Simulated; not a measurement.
# SnRh8O6, r2SCAN: a self-consistent calculation at fixed positions

Program: an electronic-structure code (development build), plane waves with its own PAW datasets. The cell is a known structure type with other elements put in, at an estimated volume. It was generated, and needn't be a real material.

## Input

Lengths are in Å, energies in eV and positions fractional. Keys for the starting density, mixing and convergence are left out.

```yaml
crystal:
  lattice:
    - [2.822546, 4.88879, 0.0]
    - [-2.822546, 4.88879, 0.0]
    - [0.0, -3.259193, 5.257663]
  atoms:
    - { symbol: Sn, position: [0.0, 0.0, 0.0] }
    - { symbol: Rh, position: [0.44, 0.11, 0.33] }
    - { symbol: Rh, position: [0.78, 0.44, 0.33] }
    - { symbol: Rh, position: [0.11, 0.78, 0.33] }
    - { symbol: Rh, position: [0.56, 0.89, 0.67] }
    - { symbol: Rh, position: [0.22, 0.56, 0.67] }
    - { symbol: Rh, position: [0.89, 0.22, 0.67] }
    - { symbol: Rh, position: [0.33, 0.33, 0.99] }
    - { symbol: Rh, position: [0.67, 0.67, 0.01] }
    - { symbol: O, position: [0.393, 0.773, 0.249] }
    - { symbol: O, position: [0.083, 0.393, 0.249] }
    - { symbol: O, position: [0.773, 0.083, 0.249] }
    - { symbol: O, position: [0.607, 0.227, 0.751] }
    - { symbol: O, position: [0.917, 0.607, 0.751] }
    - { symbol: O, position: [0.227, 0.917, 0.751] }
kpoints:
  mp_grid: { grid: [4, 4, 4], shift: [0.0, 0.0, 0.0] }
magnetization:
  spin_polarized: false
scf:
  occupations: { method: fermi_dirac, width: 0.0215 }
  lower_state_search: "off"
hamiltonian:
  pseudopotentials: { kind: paw }
  xc: r2scan
basis:
  ecutwfc: 500
```

## Result

- Free energy: -60737.0907 eV per cell, -4049.1394 eV per atom (its zero depends on the PAW datasets)
- Energy extrapolated to zero smearing: -60737.0762 eV per cell
- Valence electrons: 186
- k-points at the start of the run: 14
- Spin: not polarised

Electrons near each atom are the smooth valence density's integral over a sphere (radii in Å: Sn 1.40, Rh 1.40, O 0.95). The spheres may overlap, only waves up to 11 Å⁻¹ are summed, and the values aren't ionic charges.

| Atom | Electrons |
|---|---|
| Sn 1 | 13.07 |
| Rh 2 | 17.42 |
| Rh 3 | 17.42 |
| Rh 4 | 17.42 |
| Rh 5 | 17.42 |
| Rh 6 | 17.42 |
| Rh 7 | 17.42 |
| Rh 8 | 16.64 |
| Rh 9 | 16.64 |
| O 10 | 5.97 |
| O 11 | 5.97 |
| O 12 | 5.97 |
| O 13 | 5.97 |
| O 14 | 5.97 |
| O 15 | 5.97 |

Long-wave Fourier components of the smooth valence density, as its integral over the cell times exp(-iG·r), in electrons:

| h k l | d, Å | Re | Im |
|---|---|---|---|
| 0 0 1 | 5.258 | -1.06 | 0.00 |
| 1 1 -1 | 4.670 | 0.59 | 0.00 |
| 0 1 0 | 4.670 | 0.59 | 0.00 |
| 1 0 0 | 4.670 | 0.59 | 0.00 |
| 0 1 -1 | 4.155 | -2.47 | 0.00 |
| 1 0 -1 | 4.155 | -2.47 | 0.00 |
| 1 1 0 | 4.155 | -2.47 | 0.00 |
| 0 1 1 | 3.069 | -3.04 | 0.00 |
| 1 0 1 | 3.069 | -3.04 | 0.00 |
| 1 1 -2 | 3.069 | -3.04 | 0.00 |
| 1 2 -1 | 2.822 | -14.8 | 0.00 |
| 1 -1 0 | 2.822 | -14.8 | 0.00 |
| 2 1 -1 | 2.822 | -14.8 | 0.00 |
| 0 1 -2 | 2.651 | -6.65 | 0.00 |

This state isn't known to be the ground state.
